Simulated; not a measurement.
# Sc20Pb12, PBE: a self-consistent calculation at fixed positions

Program: an electronic-structure code (development build), plane waves with its own PAW datasets. The cell is a slab in vacuum. It was generated, and needn't be a real material.

## Input

Lengths are in Å, energies in eV and positions fractional. Keys for the starting density, mixing and convergence are left out.

```yaml
crystal:
  lattice:
    - [10.954705, 0.0, 0.0]
    - [-3.369092, -7.822993, 0.0]
    - [0.0, 0.0, 26.16831888]
  atoms:
    - { symbol: Sc, position: [0.87409, 0.437996, 0.42436405] }
    - { symbol: Sc, position: [0.293595, 0.603658, 0.60263284] }
    - { symbol: Sc, position: [0.494319, 0.747013, 0.38024292] }
    - { symbol: Sc, position: [0.901473, 0.942164, 0.57051613] }
    - { symbol: Sc, position: [0.669744, 0.829098, 0.47364626] }
    - { symbol: Sc, position: [0.079194, 0.018607, 0.66941135] }
    - { symbol: Sc, position: [0.660482, 0.314431, 0.32604067] }
    - { symbol: Sc, position: [0.081717, 0.521299, 0.51287629] }
    - { symbol: Pb, position: [0.197258, 0.699258, 0.39338958] }
    - { symbol: Pb, position: [0.581802, 0.886176, 0.58588863] }
    - { symbol: Pb, position: [0.750529, 0.663019, 0.38204749] }
    - { symbol: Pb, position: [0.15973, 0.870928, 0.56941659] }
    - { symbol: Pb, position: [0.954691, 0.170696, 0.47177654] }
    - { symbol: Pb, position: [0.350361, 0.363741, 0.65884234] }
    - { symbol: Pb, position: [0.410881, 0.6043, 0.49818349] }
    - { symbol: Pb, position: [0.788985, 0.766146, 0.67449208] }
    - { symbol: Pb, position: [0.408154, 0.385535, 0.32482026] }
    - { symbol: Pb, position: [0.825178, 0.597772, 0.51777317] }
    - { symbol: Pb, position: [0.627567, 0.108525, 0.41534337] }
    - { symbol: Pb, position: [0.032371, 0.314647, 0.60325246] }
    - { symbol: Sc, position: [0.186107, 0.29636, 0.40330711] }
    - { symbol: Sc, position: [0.600991, 0.539073, 0.58392843] }
    - { symbol: Sc, position: [0.543722, 0.38925, 0.44492949] }
    - { symbol: Sc, position: [0.943899, 0.589761, 0.64150602] }
    - { symbol: Sc, position: [0.324633, 0.058983, 0.35117002] }
    - { symbol: Sc, position: [0.730737, 0.225451, 0.54517542] }
    - { symbol: Sc, position: [0.398194, 0.942878, 0.49753998] }
    - { symbol: Sc, position: [0.785655, 0.131229, 0.67517975] }
    - { symbol: Sc, position: [0.032778, 0.887051, 0.44527549] }
    - { symbol: Sc, position: [0.442949, 0.065679, 0.62912883] }
    - { symbol: Sc, position: [0.821561, 0.040015, 0.34941395] }
    - { symbol: Sc, position: [0.216169, 0.204761, 0.53725934] }
kpoints:
  mp_grid: { grid: [2, 3, 1], shift: [0.5, 0.0, 0.0] }
magnetization:
  spin_polarized: false
scf:
  occupations: { method: fermi_dirac }
  lower_state_search: "off"
hamiltonian:
  pseudopotentials: { kind: paw }
  xc: pbe
efield:
  axis: 3
  dipole_correction: true
basis:
  ecutwfc: 420
```

## Result

- Free energy: -185591.8324 eV per cell, -5799.7448 eV per atom (its zero depends on the PAW datasets)
- Energy extrapolated to zero smearing: -185591.1646 eV per cell
- Valence electrons: 388
- k-points at the start of the run: 3
- Spin: not polarised

Electrons near each atom are the smooth valence density's integral over a sphere (radii in Å: Sc 1.40, Pb 1.40). The spheres may overlap, only waves up to 11 Å⁻¹ are summed, and the values aren't ionic charges.

| Atom | Electrons |
|---|---|
| Sc 1 | 9.46 |
| Sc 2 | 9.48 |
| Sc 3 | 9.38 |
| Sc 4 | 9.45 |
| Sc 5 | 9.51 |
| Sc 6 | 9.33 |
| Sc 7 | 9.38 |
| Sc 8 | 9.46 |
| Pb 9 | 12.08 |
| Pb 10 | 12.25 |
| Pb 11 | 12.19 |
| Pb 12 | 12.22 |
| Pb 13 | 12.25 |
| Pb 14 | 12.11 |
| Pb 15 | 12.23 |
| Pb 16 | 12.14 |
| Pb 17 | 12.18 |
| Pb 18 | 12.25 |
| Pb 19 | 12.28 |
| Pb 20 | 12.24 |
| Sc 21 | 9.31 |
| Sc 22 | 9.35 |
| Sc 23 | 9.35 |
| Sc 24 | 9.36 |
| Sc 25 | 9.40 |
| Sc 26 | 9.35 |
| Sc 27 | 9.34 |
| Sc 28 | 9.29 |
| Sc 29 | 9.32 |
| Sc 30 | 9.33 |
| Sc 31 | 9.30 |
| Sc 32 | 9.38 |

Long-wave Fourier components of the smooth valence density, as its integral over the cell times exp(-iG·r), in electrons:

| h k l | d, Å | Re | Im |
|---|---|---|---|
| 0 0 1 | 26.168 | -301 | 10.4 |
| 0 0 2 | 13.084 | 112 | -10.3 |
| 1 0 0 | 10.061 | -3.81 | 18.3 |
| 1 0 1 | 9.391 | 0.55 | 15.7 |
| 1 0 -1 | 9.391 | -3.11 | -39.6 |
| 0 0 3 | 8.723 | 38.7 | 1.58 |
| 1 0 2 | 7.976 | 2.11 | -26.2 |
| 1 0 -2 | 7.976 | 20.0 | 27.7 |
| 1 -1 0 | 7.864 | 20.1 | 10.5 |
| 0 1 0 | 7.823 | 1.45 | 0.10 |
| 1 -1 1 | 7.532 | -16.3 | -2.66 |
| 1 -1 -1 | 7.532 | 3.48 | -23.2 |
| 0 1 1 | 7.495 | -10.2 | 3.20 |
| 0 1 -1 | 7.495 | 11.2 | -17.9 |

This state isn't known to be the ground state.
